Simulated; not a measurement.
# Ir2O2HP2, PBEsol +U: a self-consistent calculation at fixed positions

Program: an electronic-structure code (development build), plane waves with its own PAW datasets. The cell is a known structure type with other elements put in, then strained and with its atoms displaced. It was generated, and needn't be a real material.

## Input

Lengths are in Å, energies in eV and positions fractional. Keys for the starting density, mixing and convergence are left out.

```yaml
crystal:
  lattice:
    - [2.472198, 4.272715, -0.00631]
    - [-2.477583, 4.275824, -0.004697]
    - [-0.002388, -0.00941, 7.319648]
  atoms:
    - { symbol: Ir, position: [0.646286, 0.669672, 0.698726] }
    - { symbol: Ir, position: [0.348112, 0.306776, 0.287268] }
    - { symbol: O, position: [0.664655, 0.674943, 0.453172] }
    - { symbol: O, position: [0.331997, 0.351598, 0.5521] }
    - { symbol: H, position: [0.988839, 0.000507, 0.988459] }
    - { symbol: P, position: [0.66181, 0.65355, 0.240276] }
    - { symbol: P, position: [0.304687, 0.352962, 0.752743] }
kpoints:
  mp_grid: { grid: [4, 4, 3], shift: [0.0, 0.0, 0.0] }
magnetization:
  spin_polarized: true
scf:
  occupations: { method: fermi_dirac }
hamiltonian:
  pseudopotentials: { kind: paw }
  xc: pbesol
  hubbard:
    projectors: all-electron-ortho-atomic
    sites: [{ species: Ir, l: d, u_eff: 3.37 }]
    double_counting: amf
basis:
  ecutwfc: 420
```

## Result

- Free energy: -26203.6791 eV per cell, -3743.3827 eV per atom (its zero depends on the PAW datasets)
- Energy extrapolated to zero smearing: -26203.6196 eV per cell
- Valence electrons: 57
- k-points at the start of the run: 26
- Spin: collinear
- Total spin moment of the cell: about 0.3 μB

Electrons near each atom are the smooth valence density's integral over a sphere (radii in Å: Ir 1.40, O 0.95, H 0.66, P 1.39). The spheres may overlap, only waves up to 11 Å⁻¹ are summed, and the values aren't ionic charges. The spin moments are the program's own, from other spheres that don't overlap.

| Atom | Electrons | Spin moment, μB |
|---|---|---|
| Ir 1 | 15.90 | 0.00 |
| Ir 2 | 15.61 | -0.01 |
| O 3 | 5.94 | -0.03 |
| O 4 | 5.94 | -0.01 |
| H 5 | 0.43 | 0.59 |
| P 6 | 5.22 | -0.01 |
| P 7 | 5.66 | -0.01 |

Long-wave Fourier components of the smooth valence density, as its integral over the cell times exp(-iG·r), in electrons:

| h k l | d, Å | Re | Im |
|---|---|---|---|
| 0 0 1 | 7.320 | -18.0 | -0.11 |
| 0 1 0 | 4.286 | -18.6 | -0.30 |
| 1 0 0 | 4.281 | -21.9 | -0.52 |
| 1 1 0 | 4.274 | -19.0 | -0.90 |
| 0 1 -1 | 3.700 | 22.3 | 0.63 |
| 1 0 -1 | 3.699 | 20.5 | -0.93 |
| 0 1 1 | 3.697 | -5.74 | -2.76 |
| 1 1 -1 | 3.695 | -4.73 | -0.91 |
| 1 0 1 | 3.692 | -2.12 | -0.28 |
| 1 1 1 | 3.687 | 20.8 | 2.55 |
| 0 0 2 | 3.660 | -16.0 | -2.18 |
| 1 0 -2 | 2.784 | 3.69 | -0.10 |
| 0 1 -2 | 2.784 | 0.11 | -0.27 |
| 1 1 -2 | 2.784 | 10.8 | 0.42 |

This state isn't known to be the ground state.
